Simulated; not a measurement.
# I2Mg2O8H2, PBE: a self-consistent calculation at fixed positions

Program: an electronic-structure code (development build), plane waves with its own PAW datasets. The cell is a known structure type with other elements put in, at an estimated volume. It was generated, and needn't be a real material.

## Input

Lengths are in Å, energies in eV and positions fractional. Keys for the starting density, mixing and convergence are left out.

```yaml
crystal:
  lattice:
    - [4.700672, 0.0, 0.0]
    - [2.350336, -5.648406, 0.0]
    - [0.002111, 0.0, -6.363251]
  atoms:
    - { symbol: I, position: [0.77094, 0.38992, 0.6449] }
    - { symbol: I, position: [0.16086, 0.61008, 0.1449] }
    - { symbol: Mg, position: [0.4641, 0.0024, 0.8962] }
    - { symbol: Mg, position: [0.4665, 0.9976, 0.3962] }
    - { symbol: O, position: [0.7014, 0.1132, 0.6455] }
    - { symbol: O, position: [0.8146, 0.8868, 0.1455] }
    - { symbol: O, position: [0.0416, 0.3128, 0.4301] }
    - { symbol: O, position: [0.3544, 0.6872, 0.9301] }
    - { symbol: O, position: [0.5753, 0.3174, 0.4285] }
    - { symbol: O, position: [0.8927, 0.6826, 0.9285] }
    - { symbol: O, position: [0.2081, 0.1758, 0.1468] }
    - { symbol: O, position: [0.3839, 0.8242, 0.6468] }
    - { symbol: H, position: [0.035, 0.33, 0.14] }
    - { symbol: H, position: [0.365, 0.67, 0.64] }
kpoints:
  mp_grid: { grid: [4, 3, 3], shift: [0.5, 0.5, 0.5] }
magnetization:
  spin_polarized: false
scf:
  occupations: { method: fermi_dirac, width: 0.0194 }
  lower_state_search: "off"
hamiltonian:
  pseudopotentials: { kind: paw }
  xc: pbe
basis:
  ecutwfc: 420
```

## Result

- Free energy: -23426.2623 eV per cell, -1673.3044 eV per atom (its zero depends on the PAW datasets)
- Energy extrapolated to zero smearing: -23426.2620 eV per cell
- Valence electrons: 104
- k-points at the start of the run: 18
- Spin: not polarised

Electrons near each atom are the smooth valence density's integral over a sphere (radii in Å: I 1.40, Mg 1.40, O 0.95, H 0.66). The spheres may overlap, only waves up to 11 Å⁻¹ are summed, and the values aren't ionic charges.

| Atom | Electrons |
|---|---|
| I 1 | 16.18 |
| I 2 | 16.18 |
| Mg 3 | 9.34 |
| Mg 4 | 9.34 |
| O 5 | 5.77 |
| O 6 | 5.76 |
| O 7 | 5.78 |
| O 8 | 5.78 |
| O 9 | 5.78 |
| O 10 | 5.78 |
| O 11 | 5.85 |
| O 12 | 5.85 |
| H 13 | 1.06 |
| H 14 | 1.06 |

Long-wave Fourier components of the smooth valence density, as its integral over the cell times exp(-iG·r), in electrons:

| h k l | d, Å | Re | Im |
|---|---|---|---|
| 0 1 0 | 5.648 | -0.43 | 0.00 |
| 1 0 0 | 4.340 | -7.95 | -1.00 |
| 1 1 0 | 4.340 | -7.95 | -1.00 |
| 0 1 1 | 4.224 | 1.18 | 24.6 |
| 0 1 -1 | 4.224 | -1.18 | 24.6 |
| 1 0 1 | 3.586 | -7.76 | -25.8 |
| 1 1 1 | 3.586 | 7.76 | 25.8 |
| 1 0 -1 | 3.585 | 25.6 | -4.41 |
| 1 1 -1 | 3.585 | -25.6 | 4.41 |
| 0 0 2 | 3.182 | 5.22 | -10.7 |
| 1 2 0 | 2.939 | -31.7 | -1.04 |
| 1 -1 0 | 2.939 | -31.7 | -1.04 |
| 0 2 0 | 2.824 | 1.40 | 0.00 |
| 0 1 2 | 2.772 | 0.33 | 12.2 |

This state isn't known to be the ground state.
